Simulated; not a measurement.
# Pb2Pd2O4, r2SCAN: a self-consistent calculation at fixed positions

Program: an electronic-structure code (development build), plane waves with its own PAW datasets. The cell matches entry 2002191 of the Crystallography Open Database, at 0.999 times its volume per atom.

## Input

Lengths are in Å, energies in eV and positions fractional. Keys for the starting density, mixing and convergence are left out.

```yaml
crystal:
  lattice:
    - [0.0, 0.0, 4.658664]
    - [4.728644, -2.730717, 2.329332]
    - [4.728644, 2.730717, -2.329332]
  atoms:
    - { symbol: Pb, position: [0.0247, 0.75, 0.25] }
    - { symbol: Pb, position: [0.9753, 0.25, 0.75] }
    - { symbol: Pd, position: [0.5, 0.0, 0.5] }
    - { symbol: Pd, position: [0.5, 0.5, 0.0] }
    - { symbol: O, position: [0.0, 0.354, 0.354] }
    - { symbol: O, position: [0.5, 0.146, 0.146] }
    - { symbol: O, position: [0.0, 0.646, 0.646] }
    - { symbol: O, position: [0.5, 0.854, 0.854] }
kpoints:
  mp_grid: { grid: [5, 4, 4], shift: [0.0, 0.5, 0.5] }
magnetization:
  spin_polarized: false
scf:
  occupations: { method: fermi_dirac }
  lower_state_search: "off"
hamiltonian:
  pseudopotentials: { kind: paw }
  xc: r2scan
basis:
  ecutwfc: 500
```

## Result

- Free energy: -40084.5714 eV per cell, -5010.5714 eV per atom (its zero depends on the PAW datasets)
- Energy extrapolated to zero smearing: -40084.5648 eV per cell
- Valence electrons: 88
- k-points at the start of the run: 26
- Spin: not polarised

Electrons near each atom are the smooth valence density's integral over a sphere (radii in Å: Pb 1.40, Pd 1.40, O 0.95). The spheres may overlap, only waves up to 11 Å⁻¹ are summed, and the values aren't ionic charges.

| Atom | Electrons |
|---|---|
| Pb 1 | 11.98 |
| Pb 2 | 11.98 |
| Pd 3 | 17.48 |
| Pd 4 | 17.48 |
| O 5 | 5.68 |
| O 6 | 5.68 |
| O 7 | 5.68 |
| O 8 | 5.68 |

Long-wave Fourier components of the smooth valence density, as the integral over the cell of the density times exp(-iG·r), in electrons:

| h k l | d, Å | Re | Im |
|---|---|---|---|
| 0 1 1 | 4.729 | -14.4 | 0.00 |
| 1 0 -1 | 4.179 | -9.42 | 0.00 |
| 1 1 0 | 4.179 | -9.42 | 0.00 |
| 1 0 0 | 3.544 | -8.79 | 0.00 |
| 1 1 -1 | 3.544 | 8.79 | 0.00 |
| 1 0 -2 | 2.836 | -36.0 | 0.00 |
| 1 1 1 | 2.836 | 36.0 | 0.00 |
| 1 2 0 | 2.836 | -36.0 | 0.00 |
| 1 -1 -1 | 2.836 | 36.0 | 0.00 |
| 0 1 -1 | 2.731 | -18.3 | 0.00 |
| 1 2 1 | 2.611 | 16.8 | 0.00 |
| 1 -1 -2 | 2.611 | 16.8 | 0.00 |
| 0 0 2 | 2.365 | 3.52 | 0.00 |
| 0 2 0 | 2.365 | 3.52 | 0.00 |

This state isn't known to be the ground state.
